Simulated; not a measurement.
# Bi2Pb4, LDA: a self-consistent calculation at fixed positions

Program: an electronic-structure code (development build), plane waves with its own PAW datasets. The cell is a known structure type with other elements put in, then strained and with its atoms displaced. It was generated, and needn't be a real material.

## Input

Lengths are in Å, energies in eV and positions fractional. Keys for the starting density, mixing and convergence are left out.

```yaml
crystal:
  lattice:
    - [-0.01107, 6.35972, 0.010316]
    - [7.749723, -3.193513, 0.01474]
    - [3.334692, -0.017671, -7.165496]
  atoms:
    - { symbol: Bi, position: [0.808598, 0.63023, 0.611081] }
    - { symbol: Bi, position: [0.156334, 0.374375, 0.351539] }
    - { symbol: Pb, position: [0.143148, 0.276648, 0.9108] }
    - { symbol: Pb, position: [0.831084, 0.664219, 0.1187] }
    - { symbol: Pb, position: [0.493648, 0.011448, 0.788167] }
    - { symbol: Pb, position: [0.479669, 0.968048, 0.250947] }
kpoints:
  mp_grid: { grid: [3, 3, 3], shift: [0.5, 0.5, 0.5] }
magnetization:
  spin_polarized: false
scf:
  occupations: { method: fermi_dirac }
  lower_state_search: "off"
hamiltonian:
  pseudopotentials: { kind: paw }
  xc: lda
basis:
  ecutwfc: 420
```

## Result

- Free energy: -70573.6715 eV per cell, -11762.2786 eV per atom (its zero depends on the PAW datasets)
- Energy extrapolated to zero smearing: -70573.5474 eV per cell
- Valence electrons: 86
- k-points at the start of the run: 14
- Spin: not polarised

Electrons near each atom are the smooth valence density's integral over a sphere (radii in Å: Bi 1.40, Pb 1.40). The spheres may overlap, only waves up to 11 Å⁻¹ are summed, and the values aren't ionic charges.

| Atom | Electrons |
|---|---|
| Bi 1 | 12.62 |
| Bi 2 | 12.63 |
| Pb 3 | 11.78 |
| Pb 4 | 11.79 |
| Pb 5 | 11.79 |
| Pb 6 | 11.79 |

Long-wave Fourier components of the smooth valence density, as its integral over the cell times exp(-iG·r), in electrons:

| h k l | d, Å | Re | Im |
|---|---|---|---|
| 0 0 1 | 7.174 | 4.23 | -4.28 |
| 0 1 0 | 7.029 | -2.42 | 0.26 |
| 0 1 1 | 6.590 | 11.8 | 0.18 |
| 1 -1 0 | 5.798 | -1.60 | -0.86 |
| 1 0 0 | 5.790 | 1.21 | 0.36 |
| 1 -1 -1 | 4.956 | -4.86 | -1.02 |
| 1 0 1 | 4.934 | -4.74 | -5.12 |
| 0 1 -1 | 4.214 | 4.50 | -7.41 |
| 1 0 -1 | 4.173 | 4.30 | -0.54 |
| 1 -1 1 | 4.165 | 8.52 | 2.51 |
| 1 -2 -1 | 3.939 | 1.27 | 2.07 |
| 0 1 2 | 3.932 | 13.0 | 6.46 |
| 1 1 1 | 3.923 | -0.22 | 1.52 |
| 0 2 1 | 3.861 | 4.07 | -3.73 |

This state isn't known to be the ground state.
